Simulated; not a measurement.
# Te4K4, a composed functional: a self-consistent calculation at fixed positions

Program: an electronic-structure code (development build), plane waves with its own PAW datasets. The cell is strained, with displaced atoms. It was generated, and needn't be a real material.

## Input

Lengths are in Å, energies in eV and positions fractional. Keys for the starting density, mixing and convergence are left out.

```yaml
crystal:
  lattice:
    - [5.832356, -0.053483, -0.074011]
    - [-2.962496, 4.988285, 0.017448]
    - [-0.161504, -0.04928, 12.322904]
  atoms:
    - { symbol: Te, position: [0.369245, 0.686426, 0.616909] }
    - { symbol: Te, position: [0.601518, 0.259392, 0.148072] }
    - { symbol: Te, position: [0.335282, 0.655628, 0.856885] }
    - { symbol: Te, position: [0.626578, 0.225904, 0.347599] }
    - { symbol: K, position: [0.355437, 0.731448, 0.240396] }
    - { symbol: K, position: [0.682607, 0.348528, 0.734718] }
    - { symbol: K, position: [0.046768, 0.952867, 0.017831] }
    - { symbol: K, position: [0.002188, 0.976372, 0.507885] }
kpoints:
  mp_grid: { grid: [4, 4, 2], shift: [0.5, 0.5, 0.0] }
magnetization:
  spin_polarized: false
scf:
  occupations: { method: fermi_dirac }
  lower_state_search: "off"
hamiltonian:
  pseudopotentials: { kind: paw }
  xc: { exchange: { rpw86: 0.11, slater: 0.89 }, correlation: lyp }
basis:
  ecutwfc: 420
```

## Result

- Free energy: -33118.3665 eV per cell, -4139.7958 eV per atom (its zero depends on the PAW datasets)
- Energy extrapolated to zero smearing: -33118.3595 eV per cell
- Valence electrons: 100
- k-points at the start of the run: 16
- Spin: not polarised

Electrons near each atom are the smooth valence density's integral over a sphere (radii in Å: Te 1.40, K 1.40). The spheres may overlap, only waves up to 11 Å⁻¹ are summed, and the values aren't ionic charges.

| Atom | Electrons |
|---|---|
| Te 1 | 14.04 |
| Te 2 | 14.30 |
| Te 3 | 14.02 |
| Te 4 | 14.28 |
| K 5 | 7.95 |
| K 6 | 7.80 |
| K 7 | 7.81 |
| K 8 | 7.80 |

Long-wave Fourier components of the smooth valence density, as its integral over the cell times exp(-iG·r), in electrons:

| h k l | d, Å | Re | Im |
|---|---|---|---|
| 0 0 1 | 12.319 | -1.86 | -3.09 |
| 0 0 2 | 6.160 | -10.4 | -5.19 |
| 1 -1 0 | 5.068 | -24.5 | -0.98 |
| 1 0 0 | 4.986 | -28.5 | -4.88 |
| 0 1 0 | 4.961 | -2.41 | 1.15 |
| 1 -1 -1 | 4.717 | 22.2 | -12.7 |
| 1 0 -1 | 4.665 | -15.3 | -8.88 |
| 1 -1 1 | 4.657 | -19.7 | 2.05 |
| 0 1 -1 | 4.615 | 21.6 | 12.6 |
| 0 1 1 | 4.588 | -25.8 | -13.7 |
| 1 0 1 | 4.580 | 17.2 | 2.24 |
| 0 0 3 | 4.106 | -3.09 | 6.38 |
| 1 -1 -2 | 3.949 | 28.0 | 3.79 |
| 1 0 -2 | 3.926 | 23.8 | -8.23 |

This state isn't known to be the ground state.
